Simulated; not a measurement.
# Re4O8, a composed functional: a self-consistent calculation at fixed positions

Program: an electronic-structure code (development build), plane waves with its own PAW datasets. The cell is a known structure type with other elements put in, at an estimated volume. It was generated, and needn't be a real material.

## Input

Lengths are in Å, energies in eV and positions fractional. Keys for the starting density, mixing and convergence are left out.

```yaml
crystal:
  lattice:
    - [2.92128353, 0.0, 4.64466]
    - [0.0, 4.63602368, 0.0]
    - [-2.97166542, 0.0, 4.64466]
  atoms:
    - { symbol: Re, position: [0.2389, 0.97981, 0.78756] }
    - { symbol: Re, position: [0.7611, 0.47981, 0.71244] }
    - { symbol: Re, position: [0.7611, 0.02019, 0.21244] }
    - { symbol: Re, position: [0.2389, 0.52019, 0.28756] }
    - { symbol: O, position: [0.1043, 0.2122, 0.1012] }
    - { symbol: O, position: [0.8957, 0.7122, 0.3988] }
    - { symbol: O, position: [0.8957, 0.7878, 0.8988] }
    - { symbol: O, position: [0.1043, 0.2878, 0.6012] }
    - { symbol: O, position: [0.4058, 0.707, 0.896] }
    - { symbol: O, position: [0.5942, 0.207, 0.604] }
    - { symbol: O, position: [0.5942, 0.293, 0.104] }
    - { symbol: O, position: [0.4058, 0.793, 0.396] }
kpoints:
  mp_grid: { grid: [4, 4, 4], shift: [0.0, 0.5, 0.5] }
magnetization:
  spin_polarized: false
scf:
  occupations: { method: fermi_dirac }
  lower_state_search: "off"
hamiltonian:
  pseudopotentials: { kind: paw }
  xc:
    exchange: { pbe: { weight: 1.0, kappa: 0.909, mu: 0.1851 } }
    correlation: pbe
basis:
  ecutwfc: 420
```

## Result

- Free energy: -47790.4868 eV per cell, -3982.5406 eV per atom (its zero depends on the PAW datasets)
- Energy extrapolated to zero smearing: -47790.3776 eV per cell
- Valence electrons: 108
- k-points at the start of the run: 16
- Spin: not polarised

Electrons near each atom are the smooth valence density's integral over a sphere (radii in Å: Re 1.40, O 0.95). The spheres may overlap, only waves up to 11 Å⁻¹ are summed, and the values aren't ionic charges.

| Atom | Electrons |
|---|---|
| Re 1 | 14.65 |
| Re 2 | 14.65 |
| Re 3 | 14.65 |
| Re 4 | 14.65 |
| O 5 | 5.86 |
| O 6 | 5.86 |
| O 7 | 5.86 |
| O 8 | 5.86 |
| O 9 | 5.86 |
| O 10 | 5.86 |
| O 11 | 5.86 |
| O 12 | 5.86 |

Long-wave Fourier components of the smooth valence density, as its integral over the cell times exp(-iG·r), in electrons:

| h k l | d, Å | Re | Im |
|---|---|---|---|
| 1 0 0 | 4.964 | 2.52 | 0.00 |
| 0 1 1 | 3.396 | 8.10 | 0.00 |
| 0 1 -1 | 3.396 | 8.10 | 0.00 |
| 1 1 0 | 3.388 | 3.54 | 0.00 |
| 1 -1 0 | 3.388 | -3.54 | 0.00 |
| 1 1 1 | 3.281 | 37.4 | 0.00 |
| 1 -1 1 | 3.281 | 37.4 | 0.00 |
| 1 0 2 | 2.747 | 11.3 | 0.00 |
| 0 0 2 | 2.494 | -14.7 | 0.00 |
| 1 1 -1 | 2.487 | -17.0 | 0.00 |
| 1 -1 -1 | 2.487 | -17.0 | 0.00 |
| 2 0 0 | 2.482 | -16.1 | 0.00 |
| 1 1 2 | 2.363 | -2.73 | 0.00 |
| 1 -1 2 | 2.363 | 2.73 | 0.00 |

This state isn't known to be the ground state.
